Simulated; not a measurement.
# Zn2Cl4Se8, PBE: a self-consistent calculation at fixed positions

Program: an electronic-structure code (development build), plane waves with its own PAW datasets. The cell is a known structure type with other elements put in, then strained and with its atoms displaced. It was generated, and needn't be a real material.

## Input

Lengths are in Å, energies in eV and positions fractional. Keys for the starting density, mixing and convergence are left out.

```yaml
crystal:
  lattice:
    - [0.012451, 5.467002, 5.321505]
    - [5.410412, -0.026778, 5.360734]
    - [5.398649, 5.494469, -0.015016]
  atoms:
    - { symbol: Zn, position: [0.974283, 0.987114, 0.019464] }
    - { symbol: Zn, position: [0.225019, 0.25198, 0.248296] }
    - { symbol: Cl, position: [0.621783, 0.600975, 0.616839] }
    - { symbol: Cl, position: [0.125427, 0.653843, 0.588844] }
    - { symbol: Cl, position: [0.610652, 0.643005, 0.11967] }
    - { symbol: Cl, position: [0.608378, 0.113807, 0.630664] }
    - { symbol: Se, position: [0.398904, 0.393455, 0.393731] }
    - { symbol: Se, position: [0.405272, 0.842407, 0.874291] }
    - { symbol: Se, position: [0.379685, 0.377401, 0.868438] }
    - { symbol: Se, position: [0.853057, 0.415441, 0.871978] }
    - { symbol: Se, position: [0.844519, 0.336264, 0.376113] }
    - { symbol: Se, position: [0.855797, 0.863978, 0.879715] }
    - { symbol: Se, position: [0.37727, 0.827715, 0.401106] }
    - { symbol: Se, position: [0.844658, 0.896866, 0.416521] }
kpoints:
  mp_grid: { grid: [3, 3, 3], shift: [0.0, 0.0, 0.5] }
magnetization:
  spin_polarized: false
scf:
  occupations: { method: cold, width: 0.0733 }
  lower_state_search: "off"
hamiltonian:
  pseudopotentials: { kind: paw }
  xc: pbe
basis:
  ecutwfc: 420
```

## Result

- Free energy: -54697.0422 eV per cell, -3906.9316 eV per atom (its zero depends on the PAW datasets)
- Energy extrapolated to zero smearing: -54697.0403 eV per cell
- Valence electrons: 180
- k-points at the start of the run: 14
- Spin: not polarised

Electrons near each atom are the smooth valence density's integral over a sphere (radii in Å: Zn 1.40, Cl 1.28, Se 1.40). The spheres may overlap, only waves up to 11 Å⁻¹ are summed, and the values aren't ionic charges.

| Atom | Electrons |
|---|---|
| Zn 1 | 11.17 |
| Zn 2 | 11.19 |
| Cl 3 | 6.16 |
| Cl 4 | 6.24 |
| Cl 5 | 6.25 |
| Cl 6 | 6.28 |
| Se 7 | 14.86 |
| Se 8 | 14.82 |
| Se 9 | 14.87 |
| Se 10 | 14.77 |
| Se 11 | 14.90 |
| Se 12 | 14.89 |
| Se 13 | 14.92 |
| Se 14 | 14.94 |

Long-wave Fourier components of the smooth valence density, as its integral over the cell times exp(-iG·r), in electrons:

| h k l | d, Å | Re | Im |
|---|---|---|---|
| 0 1 0 | 6.280 | -2.57 | 4.73 |
| 0 0 1 | 6.261 | -3.40 | 1.74 |
| 1 1 1 | 6.239 | -13.0 | -9.99 |
| 1 0 0 | 6.219 | -7.31 | 8.57 |
| 1 0 1 | 5.494 | 0.91 | -2.03 |
| 0 1 1 | 5.398 | -8.34 | 0.12 |
| 1 1 0 | 5.348 | 9.90 | 2.10 |
| 0 1 -1 | 3.852 | 19.6 | 4.32 |
| 1 1 2 | 3.851 | 20.4 | 15.1 |
| 1 -1 0 | 3.850 | 20.5 | 10.2 |
| 2 1 1 | 3.813 | 22.3 | 4.76 |
| 1 2 1 | 3.808 | 18.7 | 8.02 |
| 1 0 -1 | 3.791 | 19.6 | 5.37 |
| 1 -1 1 | 3.310 | 21.0 | -15.1 |

This state isn't known to be the ground state.
